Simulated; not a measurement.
# Ag4Mg4Sb4, r2SCAN: a self-consistent calculation at fixed positions

Program: an electronic-structure code (development build), plane waves with its own PAW datasets. The cell is strained, with displaced atoms. It was generated, and needn't be a real material.

## Input

Lengths are in Å, energies in eV and positions fractional. Keys for the starting density, mixing and convergence are left out.

```yaml
crystal:
  lattice:
    - [-3.370148, 7.009521, 3.479349]
    - [3.333414, -3.328946, 6.570336]
    - [3.295542, 3.432181, 0.070553]
  atoms:
    - { symbol: Ag, position: [0.087721, 0.172426, 0.432959] }
    - { symbol: Ag, position: [0.172547, 0.692244, 0.926763] }
    - { symbol: Ag, position: [0.616263, 0.947273, 0.207406] }
    - { symbol: Ag, position: [0.604757, 0.466795, 0.756145] }
    - { symbol: Mg, position: [0.227638, 0.332412, 0.93818] }
    - { symbol: Mg, position: [0.270515, 0.889923, 0.369206] }
    - { symbol: Mg, position: [0.737464, 0.103638, 0.6259] }
    - { symbol: Mg, position: [0.743287, 0.650191, 0.143895] }
    - { symbol: Sb, position: [0.011432, 0.01519, 0.942173] }
    - { symbol: Sb, position: [0.030168, 0.49565, 0.524154] }
    - { symbol: Sb, position: [0.458923, 0.73648, 0.775269] }
    - { symbol: Sb, position: [0.513823, 0.255546, 0.25449] }
kpoints:
  mp_grid: { grid: [3, 3, 4], shift: [0.5, 0.0, 0.5] }
magnetization:
  spin_polarized: false
scf:
  occupations: { method: cold, width: 0.0269 }
  lower_state_search: "off"
hamiltonian:
  pseudopotentials: { kind: paw }
  xc: r2scan
basis:
  ecutwfc: 500
```

## Result

- Free energy: -64118.1322 eV per cell, -5343.1777 eV per atom (its zero depends on the PAW datasets)
- Energy extrapolated to zero smearing: -64118.1322 eV per cell
- Valence electrons: 176
- k-points at the start of the run: 18
- Spin: not polarised

Electrons near each atom are the smooth valence density's integral over a sphere (radii in Å: Ag 1.40, Mg 1.40, Sb 1.40). The spheres may overlap, only waves up to 11 Å⁻¹ are summed, and the values aren't ionic charges.

| Atom | Electrons |
|---|---|
| Ag 1 | 18.28 |
| Ag 2 | 18.34 |
| Ag 3 | 18.16 |
| Ag 4 | 18.11 |
| Mg 5 | 8.81 |
| Mg 6 | 8.76 |
| Mg 7 | 8.72 |
| Mg 8 | 8.66 |
| Sb 9 | 13.16 |
| Sb 10 | 13.05 |
| Sb 11 | 13.33 |
| Sb 12 | 13.08 |

Long-wave Fourier components of the smooth valence density, as the integral over the cell of the density times exp(-iG·r), in electrons:

| h k l | d, Å | Re | Im |
|---|---|---|---|
| 0 1 0 | 7.953 | 4.19 | 1.01 |
| 1 0 0 | 7.925 | -4.64 | -8.03 |
| 1 -1 0 | 6.199 | -0.15 | 12.5 |
| 1 1 0 | 5.168 | 9.56 | -6.41 |
| 1 0 1 | 4.616 | -3.54 | 0.49 |
| 0 0 1 | 4.492 | 6.66 | 3.25 |
| 1 -1 1 | 4.069 | 3.99 | -0.80 |
| 0 1 1 | 4.015 | -12.5 | -5.06 |
| 0 2 0 | 3.976 | 2.94 | -10.0 |
| 2 0 0 | 3.962 | 14.0 | -58.8 |
| 1 1 1 | 3.920 | 18.9 | 56.5 |
| 1 -2 0 | 3.842 | 5.62 | 56.9 |
| 2 -1 0 | 3.833 | 8.76 | 18.5 |
| 0 1 -1 | 3.814 | 7.67 | 52.9 |

This state isn't known to be the ground state.
